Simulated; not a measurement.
# FeMn2, PBE: a self-consistent calculation at fixed positions

Program: an electronic-structure code (development build), plane waves with its own PAW datasets. The cell is a known structure type with other elements put in, at an estimated volume. It was generated, and needn't be a real material.

## Input

Lengths are in Å, energies in eV and positions fractional. Keys for the starting density, mixing and convergence are left out.

```yaml
crystal:
  lattice:
    - [2.65975454, 0.0, 0.0]
    - [-1.32987727, 2.303415, 0.0]
    - [0.0, 0.0, 6.51490916]
  atoms:
    - { symbol: Fe, position: [0.0, 0.0, 0.0], spin: 3.3, spin_axis: [0.0, 0.0, 1.0] }
    - { symbol: Mn, position: [0.333333333, 0.666666667, 0.333333333], spin: 3.71, spin_axis: [0.38334, 0.0, 0.92361] }
    - { symbol: Mn, position: [0.666666667, 0.333333333, 0.666666667], spin: 3.71, spin_axis: [0.70811, 0.0, 0.7061] }
kpoints:
  mp_grid: { grid: [8, 8, 3], shift: [0.0, 0.0, 0.0] }
magnetization:
  noncollinear: true
  spin_orbit: false
scf:
  occupations: { method: fermi_dirac }
hamiltonian:
  pseudopotentials: { kind: paw }
  xc: pbe
basis:
  ecutwfc: 420
```

## Result

The moments were held by a constraint that the input above leaves out: spin_locking {"lock_directions": true}.

- Free energy: -12277.0598 eV per cell, -4092.3533 eV per atom (its zero depends on the PAW datasets)
- Energy extrapolated to zero smearing: -12276.9672 eV per cell
- Valence electrons: 46
- k-points at the start of the run: 25
- Spin: spinor wavefunctions
- Total spin moment of the cell: about (2.2, 0.0, 5.9) μB

Electrons near each atom are the smooth valence density's integral over a sphere (radii in Å: Fe 1.40, Mn 1.40). The spheres may overlap, only waves up to 11 Å⁻¹ are summed, and the values aren't ionic charges. The spin moments are the program's own, under a smooth weight round each atom that overlaps its neighbours', so an atom can show some of a neighbour's spin and they needn't add up to the total.

| Atom | Electrons | Spin moment (x, y, z), μB |
|---|---|---|
| Fe 1 | 15.63 | 0.01, 0.00, 2.43 |
| Mn 2 | 14.57 | 0.76, 0.00, 1.83 |
| Mn 3 | 14.57 | 1.35, 0.00, 1.36 |

Long-wave Fourier components of the smooth valence density, as its integral over the cell times exp(-iG·r), in electrons:

| h k l | d, Å | Re | Im |
|---|---|---|---|
| 0 0 1 | 6.515 | 1.02 | 0.00 |
| 0 0 2 | 3.257 | 1.04 | 0.00 |
| 0 1 0 | 2.303 | 0.97 | 0.00 |
| 1 0 0 | 2.303 | 0.97 | 0.00 |
| 1 -1 0 | 2.303 | 0.97 | 0.00 |
| 0 1 1 | 2.172 | 25.1 | 0.00 |
| 0 1 -1 | 2.172 | 0.95 | 0.00 |
| 1 0 1 | 2.172 | 0.95 | 0.00 |
| 1 0 -1 | 2.172 | 25.1 | 0.00 |
| 1 -1 1 | 2.172 | 25.1 | 0.00 |
| 1 -1 -1 | 2.172 | 0.95 | 0.00 |
| 0 0 3 | 2.172 | 25.1 | 0.00 |
| 0 1 2 | 1.881 | 0.87 | 0.00 |
| 0 1 -2 | 1.881 | 21.8 | 0.00 |
